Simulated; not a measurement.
# Ce4Pd4In2, revPBE: a self-consistent calculation at fixed positions

Program: an electronic-structure code (development build), plane waves with its own PAW datasets. The cell is a known structure type with other elements put in, at an estimated volume. It was generated, and needn't be a real material.

## Input

Lengths are in Å, energies in eV and positions fractional. Keys for the starting density, mixing and convergence are left out.

```yaml
crystal:
  lattice:
    - [7.765389, 0.0, 0.0]
    - [0.0, 7.765389, 0.0]
    - [0.0, 0.0, 3.795433]
  atoms:
    - { symbol: Ce, position: [0.1773, 0.6773, 0.5] }
    - { symbol: Ce, position: [0.3227, 0.1773, 0.5] }
    - { symbol: Ce, position: [0.8227, 0.3227, 0.5] }
    - { symbol: Ce, position: [0.6773, 0.8227, 0.5] }
    - { symbol: Pd, position: [0.376, 0.876, 0.0] }
    - { symbol: Pd, position: [0.124, 0.376, 0.0] }
    - { symbol: Pd, position: [0.624, 0.124, 0.0] }
    - { symbol: Pd, position: [0.876, 0.624, 0.0] }
    - { symbol: In, position: [0.0, 0.0, 0.0] }
    - { symbol: In, position: [0.5, 0.5, 0.0] }
kpoints:
  mp_grid: { grid: [3, 3, 5], shift: [0.0, 0.0, 0.0] }
magnetization:
  spin_polarized: false
scf:
  occupations: { method: fermi_dirac }
  lower_state_search: "off"
hamiltonian:
  pseudopotentials: { kind: paw }
  xc: revpbe
basis:
  ecutwfc: 420
```

## Result

- Free energy: -65458.7610 eV per cell, -6545.8761 eV per atom (its zero depends on the PAW datasets)
- Energy extrapolated to zero smearing: -65458.3712 eV per cell
- Valence electrons: 146
- k-points at the start of the run: 9
- Spin: not polarised

Electrons near each atom are the smooth valence density's integral over a sphere (radii in Å: Ce 1.40, Pd 1.40, In 1.40). The spheres may overlap, only waves up to 11 Å⁻¹ are summed, and the values aren't ionic charges.

| Atom | Electrons |
|---|---|
| Ce 1 | 9.39 |
| Ce 2 | 9.39 |
| Ce 3 | 9.39 |
| Ce 4 | 9.39 |
| Pd 5 | 17.40 |
| Pd 6 | 17.40 |
| Pd 7 | 17.40 |
| Pd 8 | 17.40 |
| In 9 | 11.49 |
| In 10 | 11.49 |

Long-wave Fourier components of the smooth valence density, as its integral over the cell times exp(-iG·r), in electrons:

| h k l | d, Å | Re | Im |
|---|---|---|---|
| 1 1 0 | 5.491 | -16.9 | 0.00 |
| 1 -1 0 | 5.491 | -16.9 | 0.00 |
| 0 2 0 | 3.883 | 3.08 | 0.00 |
| 2 0 0 | 3.883 | 3.08 | 0.00 |
| 0 0 1 | 3.795 | 47.2 | 0.00 |
| 1 2 0 | 3.473 | 20.2 | 0.00 |
| 1 -2 0 | 3.473 | -20.2 | 0.00 |
| 2 1 0 | 3.473 | -20.2 | 0.00 |
| 2 -1 0 | 3.473 | 20.2 | 0.00 |
| 1 1 1 | 3.122 | -4.91 | 0.00 |
| 1 1 -1 | 3.122 | -4.91 | 0.00 |
| 1 -1 1 | 3.122 | -4.91 | 0.00 |
| 1 -1 -1 | 3.122 | -4.91 | 0.00 |
| 2 2 0 | 2.745 | 19.7 | 0.00 |

This state isn't known to be the ground state.
